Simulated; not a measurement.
# Na2Ge6As6, PBEsol: a self-consistent calculation at fixed positions

Program: an electronic-structure code (development build), plane waves with its own PAW datasets. The cell is a known structure type with other elements put in, at an estimated volume. It was generated, and needn't be a real material.

## Input

Lengths are in Å, energies in eV and positions fractional. Keys for the starting density, mixing and convergence are left out.

```yaml
crystal:
  lattice:
    - [3.742776, 0.0, 0.0]
    - [0.0, 8.673716, 0.0]
    - [0.0, 0.0, 10.660041]
  atoms:
    - { symbol: Na, position: [0.0, 0.37, 0.0012] }
    - { symbol: Na, position: [0.0, 0.63, 0.5012] }
    - { symbol: Ge, position: [0.5, 0.18517, 0.41319] }
    - { symbol: Ge, position: [0.5, 0.81483, 0.91319] }
    - { symbol: Ge, position: [0.0, 0.70575, 0.22415] }
    - { symbol: Ge, position: [0.0, 0.29425, 0.72415] }
    - { symbol: Ge, position: [0.0, 0.00306, 0.14629] }
    - { symbol: Ge, position: [0.0, 0.99694, 0.64629] }
    - { symbol: As, position: [0.0, 0.2346, 0.277] }
    - { symbol: As, position: [0.0, 0.7654, 0.777] }
    - { symbol: As, position: [0.5, 0.0677, 0.0064] }
    - { symbol: As, position: [0.5, 0.9323, 0.5064] }
    - { symbol: As, position: [0.5, 0.6288, 0.0782] }
    - { symbol: As, position: [0.5, 0.3712, 0.5782] }
kpoints:
  mp_grid: { grid: [5, 2, 2], shift: [0.5, 0.5, 0.0] }
magnetization:
  spin_polarized: false
scf:
  occupations: { method: gaussian, width: 0.0702 }
  lower_state_search: "off"
hamiltonian:
  pseudopotentials: { kind: paw }
  xc: pbesol
basis:
  ecutwfc: 420
```

## Result

- Free energy: -57352.7599 eV per cell, -4096.6257 eV per atom (its zero depends on the PAW datasets)
- Energy extrapolated to zero smearing: -57352.7599 eV per cell
- Valence electrons: 192
- k-points at the start of the run: 6
- Spin: not polarised

Electrons near each atom are the smooth valence density's integral over a sphere (radii in Å: Na 1.40, Ge 1.40, As 1.40). The spheres may overlap, only waves up to 11 Å⁻¹ are summed, and the values aren't ionic charges.

| Atom | Electrons |
|---|---|
| Na 1 | 8.22 |
| Na 2 | 8.22 |
| Ge 3 | 13.19 |
| Ge 4 | 13.19 |
| Ge 5 | 12.78 |
| Ge 6 | 12.78 |
| Ge 7 | 13.01 |
| Ge 8 | 13.01 |
| As 9 | 14.15 |
| As 10 | 14.15 |
| As 11 | 14.17 |
| As 12 | 14.17 |
| As 13 | 14.17 |
| As 14 | 14.17 |

Long-wave Fourier components of the smooth valence density, as its integral over the cell times exp(-iG·r), in electrons:

| h k l | d, Å | Re | Im |
|---|---|---|---|
| 0 1 0 | 8.674 | 27.0 | 0.00 |
| 0 1 1 | 6.728 | -6.22 | 22.5 |
| 0 1 -1 | 6.728 | 6.22 | 22.5 |
| 0 0 2 | 5.330 | 13.3 | -25.0 |
| 0 1 2 | 4.541 | 4.48 | 1.20 |
| 0 1 -2 | 4.541 | 4.48 | -1.20 |
| 0 2 0 | 4.337 | -22.1 | 0.00 |
| 0 2 1 | 4.017 | -36.7 | -11.7 |
| 0 2 -1 | 4.017 | 36.7 | -11.7 |
| 1 0 0 | 3.743 | 13.2 | 0.00 |
| 1 1 0 | 3.437 | -5.41 | 0.00 |
| 1 -1 0 | 3.437 | -5.41 | 0.00 |
| 0 2 2 | 3.364 | 37.3 | -34.1 |
| 0 2 -2 | 3.364 | 37.3 | 34.1 |

This state isn't known to be the ground state.
